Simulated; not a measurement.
# Sm4As8, a composed functional: a self-consistent calculation at fixed positions

Program: an electronic-structure code (development build), plane waves with its own PAW datasets. The cell is a known structure type with other elements put in, then strained and with its atoms displaced. It was generated, and needn't be a real material.

## Input

Lengths are in Å, energies in eV and positions fractional. Keys for the starting density, mixing and convergence are left out.

```yaml
crystal:
  lattice:
    - [7.196832, -0.043229, 0.001118]
    - [-0.023262, 3.889218, 0.053072]
    - [0.001465, 0.129181, 9.679541]
  atoms:
    - { symbol: Sm, position: [0.232474, 0.260238, 0.340536] }
    - { symbol: Sm, position: [0.261632, 0.736197, 0.843442] }
    - { symbol: Sm, position: [0.729128, 0.253305, 0.157727] }
    - { symbol: Sm, position: [0.769038, 0.759131, 0.657646] }
    - { symbol: As, position: [0.097443, 0.260289, 0.043663] }
    - { symbol: As, position: [0.41026, 0.754114, 0.543753] }
    - { symbol: As, position: [0.599899, 0.253763, 0.45492] }
    - { symbol: As, position: [0.903088, 0.754043, 0.961927] }
    - { symbol: As, position: [0.084475, 0.241634, 0.649033] }
    - { symbol: As, position: [0.416127, 0.751893, 0.148958] }
    - { symbol: As, position: [0.582368, 0.249463, 0.852356] }
    - { symbol: As, position: [0.923039, 0.758904, 0.353756] }
kpoints:
  mp_grid: { grid: [3, 5, 2], shift: [0.0, 0.0, 0.0] }
magnetization:
  spin_polarized: false
scf:
  occupations: { method: gaussian, width: 0.1023 }
  lower_state_search: standard
hamiltonian:
  pseudopotentials: { kind: paw }
  xc: { exchange: r2scan, correlation: pbe }
basis:
  ecutwfc: 500
```

## Result

- Free energy: -71931.2544 eV per cell, -5994.2712 eV per atom (its zero depends on the PAW datasets)
- Energy extrapolated to zero smearing: -71931.2105 eV per cell
- Valence electrons: 184
- k-points at the start of the run: 16
- Spin: not polarised

Electrons near each atom are the smooth valence density's integral over a sphere (radii in Å: Sm 1.40, As 1.40). The spheres may overlap, only waves up to 11 Å⁻¹ are summed, and the values aren't ionic charges.

| Atom | Electrons |
|---|---|
| Sm 1 | 13.72 |
| Sm 2 | 13.72 |
| Sm 3 | 13.71 |
| Sm 4 | 13.72 |
| As 5 | 14.19 |
| As 6 | 14.16 |
| As 7 | 14.17 |
| As 8 | 14.19 |
| As 9 | 14.03 |
| As 10 | 14.04 |
| As 11 | 14.01 |
| As 12 | 14.02 |

Long-wave Fourier components of the smooth valence density, as its integral over the cell times exp(-iG·r), in electrons:

| h k l | d, Å | Re | Im |
|---|---|---|---|
| 0 0 1 | 9.677 | 0.29 | -0.67 |
| 1 0 0 | 7.196 | 0.34 | -0.09 |
| 1 0 1 | 5.776 | 11.0 | -0.42 |
| 1 0 -1 | 5.773 | 11.4 | -0.86 |
| 0 0 2 | 4.838 | 9.30 | -0.46 |
| 1 0 2 | 4.016 | 4.11 | 1.49 |
| 1 0 -2 | 4.014 | -3.62 | 1.00 |
| 0 1 0 | 3.888 | -0.21 | -0.02 |
| 0 1 1 | 3.642 | -11.5 | 0.60 |
| 2 0 0 | 3.598 | -0.26 | -1.99 |
| 0 1 -1 | 3.574 | 7.88 | -0.99 |
| 1 -1 0 | 3.438 | 0.55 | 1.43 |
| 1 1 0 | 3.404 | 0.66 | 2.62 |
| 2 0 1 | 3.373 | 11.3 | -0.34 |

This state isn't known to be the ground state.
